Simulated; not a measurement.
# Sr2GaTaO6, a composed functional: a self-consistent calculation at fixed positions

Program: an electronic-structure code (development build), plane waves with its own PAW datasets. The cell is a slab in vacuum. It was generated, and needn't be a real material.

## Input

Lengths are in Å, energies in eV and positions fractional. Keys for the starting density, mixing and convergence are left out.

```yaml
crystal:
  lattice:
    - [5.698325, 0.0, 0.0]
    - [2.885021, 4.930981, 0.0]
    - [0.0, 0.0, 20.60575228]
  atoms:
    - { symbol: Sr, position: [0.115146, 0.126993, 0.46720902] }
    - { symbol: Sr, position: [0.438268, 0.478093, 0.57959487] }
    - { symbol: Ga, position: [0.785717, 0.800057, 0.52435188] }
    - { symbol: Ta, position: [0.452195, 0.454895, 0.41250617] }
    - { symbol: O, position: [0.96211, 0.452745, 0.57657957] }
    - { symbol: O, position: [0.607318, 0.136016, 0.46578079] }
    - { symbol: O, position: [0.95366, 0.965799, 0.57166197] }
    - { symbol: O, position: [0.472634, 0.946748, 0.58749383] }
    - { symbol: O, position: [0.596418, 0.650776, 0.47087601] }
    - { symbol: O, position: [0.121379, 0.599132, 0.46185495] }
kpoints:
  mp_grid: { grid: [4, 4, 1], shift: [0.5, 0.5, 0.0] }
magnetization:
  spin_polarized: false
scf:
  occupations: { method: fermi_dirac, width: 0.0625 }
  lower_state_search: "off"
hamiltonian:
  pseudopotentials: { kind: paw }
  xc:
    exchange: { pbe: { weight: 1.0, kappa: 0.888, mu: 0.2369 } }
    correlation: pbe
efield:
  axis: 3
  dipole_correction: true
basis:
  ecutwfc: 420
```

## Result

- Free energy: -24277.6008 eV per cell, -2427.7601 eV per atom (its zero depends on the PAW datasets)
- Energy extrapolated to zero smearing: -24277.5393 eV per cell
- Valence electrons: 82
- k-points at the start of the run: 8
- Spin: not polarised

Electrons near each atom are the smooth valence density's integral over a sphere (radii in Å: Sr 1.40, Ga 1.40, Ta 1.40, O 0.95). The spheres may overlap, only waves up to 11 Å⁻¹ are summed, and the values aren't ionic charges.

| Atom | Electrons |
|---|---|
| Sr 1 | 8.00 |
| Sr 2 | 7.93 |
| Ga 3 | 12.70 |
| Ta 4 | 11.37 |
| O 5 | 5.45 |
| O 6 | 5.68 |
| O 7 | 5.51 |
| O 8 | 5.42 |
| O 9 | 5.63 |
| O 10 | 5.67 |

Long-wave Fourier components of the smooth valence density, as its integral over the cell times exp(-iG·r), in electrons:

| h k l | d, Å | Re | Im |
|---|---|---|---|
| 0 0 1 | 20.606 | -75.0 | 2.79 |
| 0 0 2 | 10.303 | 56.4 | -4.79 |
| 0 0 3 | 6.869 | -32.3 | 4.99 |
| 0 0 4 | 5.151 | 9.73 | -2.70 |
| 1 1 0 | 4.949 | -1.01 | 9.90 |
| 0 1 0 | 4.931 | -6.44 | 6.63 |
| 1 0 0 | 4.918 | -7.37 | 5.27 |
| 1 1 1 | 4.813 | 3.96 | -14.1 |
| 1 1 -1 | 4.813 | 0.12 | -3.83 |
| 0 1 1 | 4.796 | 1.41 | -2.25 |
| 0 1 -1 | 4.796 | 8.46 | -11.5 |
| 1 0 1 | 4.784 | 2.44 | -1.97 |
| 1 0 -1 | 4.784 | 8.74 | -9.62 |
| 1 1 2 | 4.461 | -7.42 | 15.1 |

This state isn't known to be the ground state.
